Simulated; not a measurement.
# Nd2Ge6MnN2C2S2, PBE: a self-consistent calculation at fixed positions

Program: an electronic-structure code (development build), plane waves with its own PAW datasets. The cell is a stack of two films. It was generated, and needn't be a real material.

## Input

Lengths are in Å, energies in eV and positions fractional. Keys for the starting density, mixing and convergence are left out.

```yaml
crystal:
  lattice:
    - [3.961876, 0.00052, 0.014686]
    - [-0.000781, -6.194118, 0.053906]
    - [0.043218, -0.105543, 12.594704]
  atoms:
    - { symbol: Nd, position: [0.687986, 0.229381, 0.065862] }
    - { symbol: Nd, position: [0.69864, 0.726405, 0.329415] }
    - { symbol: Ge, position: [0.686299, 0.726402, 0.063903] }
    - { symbol: Ge, position: [0.686852, 0.225825, 0.328215] }
    - { symbol: Ge, position: [0.196887, 0.470768, 0.20094] }
    - { symbol: Ge, position: [0.198229, 0.964496, 0.461883] }
    - { symbol: Ge, position: [0.202504, 0.971547, 0.200602] }
    - { symbol: Ge, position: [0.209812, 0.477229, 0.462849] }
    - { symbol: Mn, position: [0.713658, 0.142659, 0.60914] }
    - { symbol: "N", position: [0.228412, 0.146135, 0.912972] }
    - { symbol: "N", position: [0.728234, 0.388717, 0.724507] }
    - { symbol: C, position: [0.229487, 0.047215, 0.824188] }
    - { symbol: C, position: [0.71315, 0.477958, 0.816517] }
    - { symbol: S, position: [0.212122, 0.940923, 0.717126] }
    - { symbol: S, position: [0.723078, 0.604657, 0.917813] }
kpoints:
  mp_grid: { grid: [5, 3, 2], shift: [0.0, 0.0, 0.0] }
magnetization:
  spin_polarized: false
scf:
  occupations: { method: gaussian, width: 0.1315 }
  lower_state_search: "off"
hamiltonian:
  pseudopotentials: { kind: paw }
  xc: pbe
basis:
  ecutwfc: 420
```

## Result

- Free energy: -47396.4804 eV per cell, -3159.7654 eV per atom (its zero depends on the PAW datasets)
- Energy extrapolated to zero smearing: -47396.2857 eV per cell
- Valence electrons: 157
- k-points at the start of the run: 16
- Spin: not polarised

Electrons near each atom are the smooth valence density's integral over a sphere (radii in Å: Nd 1.40, Ge 1.40, Mn 1.40, N 1.02, C 1.06, S 1.32). The spheres may overlap, only waves up to 11 Å⁻¹ are summed, and the values aren't ionic charges.

| Atom | Electrons |
|---|---|
| Nd 1 | 11.55 |
| Nd 2 | 11.68 |
| Ge 3 | 13.15 |
| Ge 4 | 12.72 |
| Ge 5 | 12.85 |
| Ge 6 | 12.68 |
| Ge 7 | 12.87 |
| Ge 8 | 12.60 |
| Mn 9 | 13.92 |
| N 10 | 5.06 |
| N 11 | 5.01 |
| C 12 | 4.67 |
| C 13 | 4.67 |
| S 14 | 5.88 |
| S 15 | 6.29 |

Long-wave Fourier components of the smooth valence density, as its integral over the cell times exp(-iG·r), in electrons:

| h k l | d, Å | Re | Im |
|---|---|---|---|
| 0 0 1 | 12.593 | -7.13 | -34.7 |
| 0 0 2 | 6.296 | -0.89 | -3.65 |
| 0 1 0 | 6.193 | 7.91 | -12.9 |
| 0 1 1 | 5.596 | 1.00 | 13.3 |
| 0 1 -1 | 5.520 | -16.6 | 2.63 |
| 0 1 2 | 4.454 | -5.40 | -4.49 |
| 0 1 -2 | 4.378 | 5.82 | 11.3 |
| 0 0 3 | 4.198 | -3.95 | -8.06 |
| 1 0 0 | 3.962 | -4.23 | 6.11 |
| 1 0 1 | 3.787 | -14.7 | 11.8 |
| 1 0 -1 | 3.772 | 3.40 | 12.9 |
| 0 1 3 | 3.503 | 14.5 | 1.90 |
| 0 1 -3 | 3.447 | -6.88 | -11.8 |
| 1 0 2 | 3.364 | 5.31 | 2.58 |

This state isn't known to be the ground state.
